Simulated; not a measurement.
# YCuGa3, a composed functional: a self-consistent calculation at fixed positions

Program: an electronic-structure code (development build), plane waves with its own PAW datasets. The cell is a known structure type with other elements put in, at an estimated volume. It was generated, and needn't be a real material.

## Input

Lengths are in Å, energies in eV and positions fractional. Keys for the starting density, mixing and convergence are left out.

```yaml
crystal:
  lattice:
    - [0.0, 4.206416, 0.0]
    - [4.206416, 0.0, 0.0]
    - [2.103208, 2.103208, -5.279033]
  atoms:
    - { symbol: "Y", position: [0.1352, 0.1352, 0.7296] }
    - { symbol: Cu, position: [0.52181, 0.52181, 0.95638] }
    - { symbol: Ga, position: [0.884, 0.384, 0.232] }
    - { symbol: Ga, position: [0.384, 0.884, 0.232] }
    - { symbol: Ga, position: [0.75099, 0.75099, 0.49802] }
kpoints:
  mp_grid: { grid: [5, 5, 4], shift: [0.5, 0.5, 0.0] }
magnetization:
  spin_polarized: false
scf:
  occupations: { method: methfessel_paxton, width: 0.0143 }
  lower_state_search: "off"
hamiltonian:
  pseudopotentials: { kind: paw }
  xc:
    exchange: { pbe: { weight: 1.0, kappa: 1.18, mu: 0.2423 } }
    correlation: { pbe: { weight: 1.0, beta: 0.0747 } }
basis:
  ecutwfc: 420
```

## Result

- Free energy: -21891.3684 eV per cell, -4378.2737 eV per atom (its zero depends on the PAW datasets)
- Energy extrapolated to zero smearing: -21891.3684 eV per cell
- Valence electrons: 69
- k-points at the start of the run: 33
- Spin: not polarised

Electrons near each atom are the smooth valence density's integral over a sphere (radii in Å: Y 1.40, Cu 1.40, Ga 1.40). The spheres may overlap, only waves up to 11 Å⁻¹ are summed, and the values aren't ionic charges.

| Atom | Electrons |
|---|---|
| Y 1 | 8.74 |
| Cu 2 | 18.74 |
| Ga 3 | 12.19 |
| Ga 4 | 12.19 |
| Ga 5 | 12.38 |

Long-wave Fourier components of the smooth valence density, as its integral over the cell times exp(-iG·r), in electrons:

| h k l | d, Å | Re | Im |
|---|---|---|---|
| 0 0 1 | 5.279 | 6.82 | -9.76 |
| 0 1 0 | 3.908 | -11.5 | 7.46 |
| 0 1 1 | 3.908 | -11.5 | -7.47 |
| 1 0 0 | 3.908 | -11.5 | 7.46 |
| 1 0 1 | 3.908 | -11.5 | -7.47 |
| 1 1 1 | 2.974 | 10.5 | 0.00 |
| 1 -1 0 | 2.974 | 10.5 | 0.00 |
| 0 1 2 | 2.699 | -16.6 | 5.58 |
| 0 1 -1 | 2.699 | -16.6 | -5.58 |
| 1 0 2 | 2.699 | -16.6 | 5.58 |
| 1 0 -1 | 2.699 | -16.6 | -5.58 |
| 0 0 2 | 2.639 | -0.61 | 2.46 |
| 1 1 0 | 2.591 | 2.24 | -24.3 |
| 1 1 2 | 2.591 | 2.24 | 24.3 |

This state isn't known to be the ground state.
